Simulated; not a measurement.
# Sn8Ge4B, BLYP: a self-consistent calculation at fixed positions

Program: an electronic-structure code (development build), plane waves with its own PAW datasets. The cell is a crystal's, with a point defect. It was generated, and needn't be a real material.

## Input

Lengths are in Å, energies in eV and positions fractional. Keys for the starting density, mixing and convergence are left out.

```yaml
crystal:
  lattice:
    - [4.227792, -0.025749, -0.009483]
    - [2.17242, -7.891155, -4.20532]
    - [0.018609, 0.011409, -8.423384]
  atoms:
    - { symbol: Sn, position: [0.446342, 0.092334, 0.342835] }
    - { symbol: Sn, position: [0.441224, 0.106923, 0.819452] }
    - { symbol: Sn, position: [0.511107, 0.892584, 0.177712] }
    - { symbol: Sn, position: [0.556231, 0.895376, 0.681721] }
    - { symbol: Sn, position: [0.756348, 0.506563, 0.140077] }
    - { symbol: Sn, position: [0.737408, 0.502257, 0.625678] }
    - { symbol: Sn, position: [0.268483, 0.502921, 0.390404] }
    - { symbol: Sn, position: [0.223482, 0.499798, 0.889199] }
    - { symbol: Ge, position: [0.103394, 0.789251, 0.476961] }
    - { symbol: Ge, position: [0.085361, 0.791656, 0.979304] }
    - { symbol: Ge, position: [0.929351, 0.18641, 0.034129] }
    - { symbol: Ge, position: [0.900639, 0.188351, 0.535414] }
    - { symbol: B, position: [0.996596, 0.068289, 0.822835] }
kpoints:
  mp_grid: { grid: [5, 3, 3], shift: [0.5, 0.5, 0.0] }
magnetization:
  spin_polarized: false
scf:
  occupations: { method: fermi_dirac }
  lower_state_search: "off"
hamiltonian:
  pseudopotentials: { kind: paw }
  xc: blyp
basis:
  ecutwfc: 420
```

## Result

- Free energy: -65691.1528 eV per cell, -5053.1656 eV per atom (its zero depends on the PAW datasets)
- Energy extrapolated to zero smearing: -65691.0382 eV per cell
- Valence electrons: 171
- k-points at the start of the run: 23
- Spin: not polarised

Electrons near each atom are the smooth valence density's integral over a sphere (radii in Å: Sn 1.40, Ge 1.40, B 1.15). The spheres may overlap, only waves up to 11 Å⁻¹ are summed, and the values aren't ionic charges.

| Atom | Electrons |
|---|---|
| Sn 1 | 12.41 |
| Sn 2 | 12.74 |
| Sn 3 | 12.36 |
| Sn 4 | 12.46 |
| Sn 5 | 12.27 |
| Sn 6 | 12.30 |
| Sn 7 | 12.31 |
| Sn 8 | 12.26 |
| Ge 9 | 12.79 |
| Ge 10 | 12.95 |
| Ge 11 | 12.79 |
| Ge 12 | 12.96 |
| B 13 | 3.06 |

Long-wave Fourier components of the smooth valence density, as its integral over the cell times exp(-iG·r), in electrons:

| h k l | d, Å | Re | Im |
|---|---|---|---|
| 0 1 0 | 7.883 | 8.78 | 1.81 |
| 0 0 1 | 7.438 | -1.01 | 2.63 |
| 0 1 1 | 7.421 | 3.97 | 3.48 |
| 0 1 -1 | 4.465 | -1.90 | -2.35 |
| 0 2 1 | 4.453 | 0.76 | 0.40 |
| 0 1 2 | 4.212 | -2.20 | 1.98 |
| 1 1 0 | 4.096 | -1.56 | -2.90 |
| 1 0 0 | 4.071 | 1.23 | -3.72 |
| 0 2 0 | 3.942 | 17.0 | -7.26 |
| 1 1 1 | 3.785 | -5.69 | -2.57 |
| 1 0 -1 | 3.772 | 8.18 | -4.28 |
| 0 0 2 | 3.719 | 18.7 | -0.56 |
| 0 2 2 | 3.710 | -16.1 | -1.28 |
| 1 2 1 | 3.425 | 3.48 | -2.18 |

This state isn't known to be the ground state.
